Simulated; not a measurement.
# CsO2Cu3, r2SCAN +U: a self-consistent calculation at fixed positions

Program: an electronic-structure code (development build), plane waves with its own PAW datasets. The cell matches entry 1534985 of the Crystallography Open Database, at 0.966 times its volume per atom.

## Input

Lengths are in Å, energies in eV and positions fractional. Keys for the starting density, mixing and convergence are left out.

```yaml
crystal:
  lattice:
    - [5.19001959, 0.0, 0.0]
    - [-2.5950098, 4.49468548, 0.0]
    - [0.0, 0.0, 5.37982602]
  atoms:
    - { symbol: Cs, position: [0.0, 0.0, 0.5] }
    - { symbol: O, position: [0.3333, 0.6667, 0.19] }
    - { symbol: O, position: [0.6667, 0.3333, 0.81] }
    - { symbol: Cu, position: [0.5, 0.5, 0.0] }
    - { symbol: Cu, position: [0.5, 0.0, 0.0] }
    - { symbol: Cu, position: [0.0, 0.5, 0.0] }
kpoints:
  mp_grid: { grid: [4, 4, 4], shift: [0.0, 0.0, 0.0] }
magnetization:
  spin_polarized: true
scf:
  occupations: { method: fermi_dirac }
hamiltonian:
  pseudopotentials: { kind: paw }
  xc: r2scan
  hubbard:
    projectors: all-electron-ortho-atomic
    sites: [{ species: Cu, l: d, u_eff: 6.31 }]
basis:
  ecutwfc: 500
```

## Result

- Free energy: -26713.9645 eV per cell, -4452.3274 eV per atom (its zero depends on the PAW datasets)
- Energy extrapolated to zero smearing: -26713.9645 eV per cell
- Valence electrons: 78
- k-points at the start of the run: 24
- Spin: collinear, with every site's spin moment under 0.01 μB

Electrons near each atom are the smooth valence density's integral over a sphere (radii in Å: Cs 1.40, O 0.95, Cu 1.40). The spheres may overlap, only waves up to 11 Å⁻¹ are summed, and the values aren't ionic charges.

| Atom | Electrons |
|---|---|
| Cs 1 | 6.73 |
| O 2 | 5.74 |
| O 3 | 5.74 |
| Cu 4 | 19.32 |
| Cu 5 | 19.32 |
| Cu 6 | 19.32 |

Long-wave Fourier components of the smooth valence density, as its integral over the cell times exp(-iG·r), in electrons:

| h k l | d, Å | Re | Im |
|---|---|---|---|
| 0 0 1 | 5.380 | 49.8 | 0.00 |
| 1 -1 0 | 4.495 | -16.8 | 0.00 |
| 0 1 0 | 4.495 | -16.8 | 0.00 |
| 1 0 0 | 4.495 | -16.8 | 0.00 |
| 1 -1 1 | 3.449 | -13.1 | 0.00 |
| 1 -1 -1 | 3.449 | -28.8 | 0.00 |
| 0 1 1 | 3.449 | -13.1 | 0.00 |
| 0 1 -1 | 3.449 | -28.8 | 0.00 |
| 1 0 1 | 3.449 | -28.8 | 0.00 |
| 1 0 -1 | 3.449 | -13.1 | 0.00 |
| 0 0 2 | 2.690 | 37.8 | 0.00 |
| 2 -1 0 | 2.595 | -3.53 | 0.00 |
| 1 -2 0 | 2.595 | -3.53 | 0.00 |
| 1 1 0 | 2.595 | -3.53 | 0.00 |

This state isn't known to be the ground state.
